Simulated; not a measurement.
# Fe8O8Nd, a composed functional: a self-consistent calculation at fixed positions

Program: an electronic-structure code (development build), plane waves with its own PAW datasets. The system is an isolated atom, molecule or cluster in a periodic box.

## Input

Lengths are in Å, energies in eV and positions fractional. Keys for the starting density, mixing and convergence are left out.

```yaml
crystal:
  lattice:
    - [14.228281, 0.0, 0.0]
    - [0.0, 14.228281, 0.0]
    - [0.0, 0.0, 14.228281]
  atoms:
    - { symbol: Fe, position: [0.367907854, 0.368068054, 0.376544951] }
    - { symbol: Fe, position: [0.367907854, 0.368068054, 0.623455049] }
    - { symbol: Fe, position: [0.367907854, 0.631931946, 0.376544951] }
    - { symbol: Fe, position: [0.367907854, 0.631931946, 0.623455049] }
    - { symbol: O, position: [0.367907854, 0.5, 0.400501959] }
    - { symbol: O, position: [0.367907854, 0.5, 0.599498041] }
    - { symbol: Fe, position: [0.632092146, 0.368068054, 0.376544951] }
    - { symbol: Fe, position: [0.632092146, 0.368068054, 0.623455049] }
    - { symbol: O, position: [0.5, 0.368068054, 0.400450986] }
    - { symbol: O, position: [0.5, 0.368068054, 0.599549014] }
    - { symbol: Nd, position: [0.5, 0.5, 0.5] }
    - { symbol: Fe, position: [0.632092146, 0.631931946, 0.376544951] }
    - { symbol: Fe, position: [0.632092146, 0.631931946, 0.623455049] }
    - { symbol: O, position: [0.632092146, 0.5, 0.400501959] }
    - { symbol: O, position: [0.632092146, 0.5, 0.599498041] }
    - { symbol: O, position: [0.5, 0.631931946, 0.400450986] }
    - { symbol: O, position: [0.5, 0.631931946, 0.599549014] }
kpoints:
  mp_grid: { grid: [1, 1, 1], shift: [0.0, 0.0, 0.0] }
magnetization:
  spin_polarized: false
scf:
  occupations: { method: fermi_dirac }
  lower_state_search: "off"
hamiltonian:
  pseudopotentials: { kind: paw }
  xc:
    exchange: { pbe: { weight: 1.0, kappa: 0.83, mu: 0.1792 } }
    correlation: lda
basis:
  ecutwfc: 420
```

## Result

- Free energy: -47857.6237 eV per cell, -2815.1543 eV per atom (its zero depends on the PAW datasets)
- Energy extrapolated to zero smearing: -47856.5822 eV per cell
- Valence electrons: 190
- k-points at the start of the run: 1
- Spin: not polarised

Electrons near each atom are the smooth valence density's integral over a sphere (radii in Å: Fe 1.40, O 0.95, Nd 1.40). The spheres may overlap, only waves up to 11 Å⁻¹ are summed, and the values aren't ionic charges.

| Atom | Electrons |
|---|---|
| Fe 1 | 15.49 |
| Fe 2 | 15.49 |
| Fe 3 | 15.49 |
| Fe 4 | 15.49 |
| O 5 | 5.61 |
| O 6 | 5.61 |
| Fe 7 | 15.49 |
| Fe 8 | 15.49 |
| O 9 | 5.60 |
| O 10 | 5.60 |
| Nd 11 | 11.70 |
| Fe 12 | 15.49 |
| Fe 13 | 15.49 |
| O 14 | 5.61 |
| O 15 | 5.61 |
| O 16 | 5.60 |
| O 17 | 5.60 |

Long-wave Fourier components of the smooth valence density, as its integral over the cell times exp(-iG·r), in electrons:

| h k l | d, Å | Re | Im |
|---|---|---|---|
| 0 0 1 | 14.228 | -142 | 0.00 |
| 0 1 0 | 14.228 | -138 | 0.00 |
| 1 0 0 | 14.228 | -138 | 0.00 |
| 0 1 1 | 10.061 | 104 | 0.00 |
| 0 1 -1 | 10.061 | 104 | 0.00 |
| 1 0 1 | 10.061 | 104 | 0.00 |
| 1 0 -1 | 10.061 | 104 | 0.00 |
| 1 1 0 | 10.061 | 101 | 0.00 |
| 1 -1 0 | 10.061 | 101 | 0.00 |
| 1 1 1 | 8.215 | -77.2 | 0.00 |
| 1 1 -1 | 8.215 | -77.2 | 0.00 |
| 1 -1 1 | 8.215 | -77.2 | 0.00 |
| 1 -1 -1 | 8.215 | -77.2 | 0.00 |
| 0 0 2 | 7.114 | 29.1 | 0.00 |

This state isn't known to be the ground state.
